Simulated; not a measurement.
# Y4Se8, PBEsol: a self-consistent calculation at fixed positions

Program: an electronic-structure code (development build), plane waves with its own PAW datasets. The cell is a known structure type with other elements put in, then strained and with its atoms displaced. It was generated, and needn't be a real material.

## Input

Lengths are in Å, energies in eV and positions fractional. Keys for the starting density, mixing and convergence are left out.

```yaml
crystal:
  lattice:
    - [6.213055, -0.123091, 0.035476]
    - [-0.123091, 5.984783, -0.097036]
    - [0.035476, -0.097036, 6.210195]
  atoms:
    - { symbol: "Y", position: [0.004938, 0.005208, 0.993251] }
    - { symbol: "Y", position: [0.503263, 0.007316, 0.496985] }
    - { symbol: "Y", position: [0.49866, 0.491044, 0.990159] }
    - { symbol: "Y", position: [0.00277, 0.500321, 0.504449] }
    - { symbol: Se, position: [0.395632, 0.392053, 0.388889] }
    - { symbol: Se, position: [0.119252, 0.610357, 0.888186] }
    - { symbol: Se, position: [0.886636, 0.131772, 0.611946] }
    - { symbol: Se, position: [0.607834, 0.894182, 0.107072] }
    - { symbol: Se, position: [0.611749, 0.615455, 0.623398] }
    - { symbol: Se, position: [0.887831, 0.385679, 0.125563] }
    - { symbol: Se, position: [0.100549, 0.887573, 0.378788] }
    - { symbol: Se, position: [0.379393, 0.110156, 0.894685] }
kpoints:
  mp_grid: { grid: [3, 3, 3], shift: [0.0, 0.5, 0.0] }
magnetization:
  spin_polarized: false
scf:
  occupations: { method: cold, width: 0.0485 }
  lower_state_search: "off"
hamiltonian:
  pseudopotentials: { kind: paw }
  xc: pbesol
basis:
  ecutwfc: 420
```

## Result

- Free energy: -58580.5340 eV per cell, -4881.7112 eV per atom (its zero depends on the PAW datasets)
- Energy extrapolated to zero smearing: -58580.5346 eV per cell
- Valence electrons: 172
- k-points at the start of the run: 14
- Spin: not polarised

Electrons near each atom are the smooth valence density's integral over a sphere (radii in Å: Y 1.40, Se 1.40). The spheres may overlap, only waves up to 11 Å⁻¹ are summed, and the values aren't ionic charges.

| Atom | Electrons |
|---|---|
| Y 1 | 9.44 |
| Y 2 | 9.35 |
| Y 3 | 9.45 |
| Y 4 | 9.51 |
| Se 5 | 15.41 |
| Se 6 | 15.42 |
| Se 7 | 15.49 |
| Se 8 | 15.44 |
| Se 9 | 15.43 |
| Se 10 | 15.41 |
| Se 11 | 15.39 |
| Se 12 | 15.56 |

Long-wave Fourier components of the smooth valence density, as its integral over the cell times exp(-iG·r), in electrons:

| h k l | d, Å | Re | Im |
|---|---|---|---|
| 1 0 0 | 6.209 | 0.02 | -0.25 |
| 0 0 1 | 6.207 | 1.06 | 0.15 |
| 0 1 0 | 5.979 | -0.77 | -2.48 |
| 1 0 1 | 4.413 | -0.77 | -4.11 |
| 1 -1 0 | 4.396 | -1.21 | 0.61 |
| 0 1 -1 | 4.376 | 2.75 | 2.72 |
| 1 0 -1 | 4.367 | -1.95 | -1.31 |
| 0 1 1 | 4.240 | 1.77 | -0.67 |
| 1 1 0 | 4.223 | 1.22 | -0.80 |
| 1 -1 1 | 3.640 | -17.5 | 0.67 |
| 1 -1 -1 | 3.537 | -13.7 | -1.73 |
| 1 1 -1 | 3.517 | -18.9 | -0.20 |
| 1 1 1 | 3.467 | -15.4 | -0.54 |
| 2 0 0 | 3.104 | 37.2 | -0.36 |

This state isn't known to be the ground state.
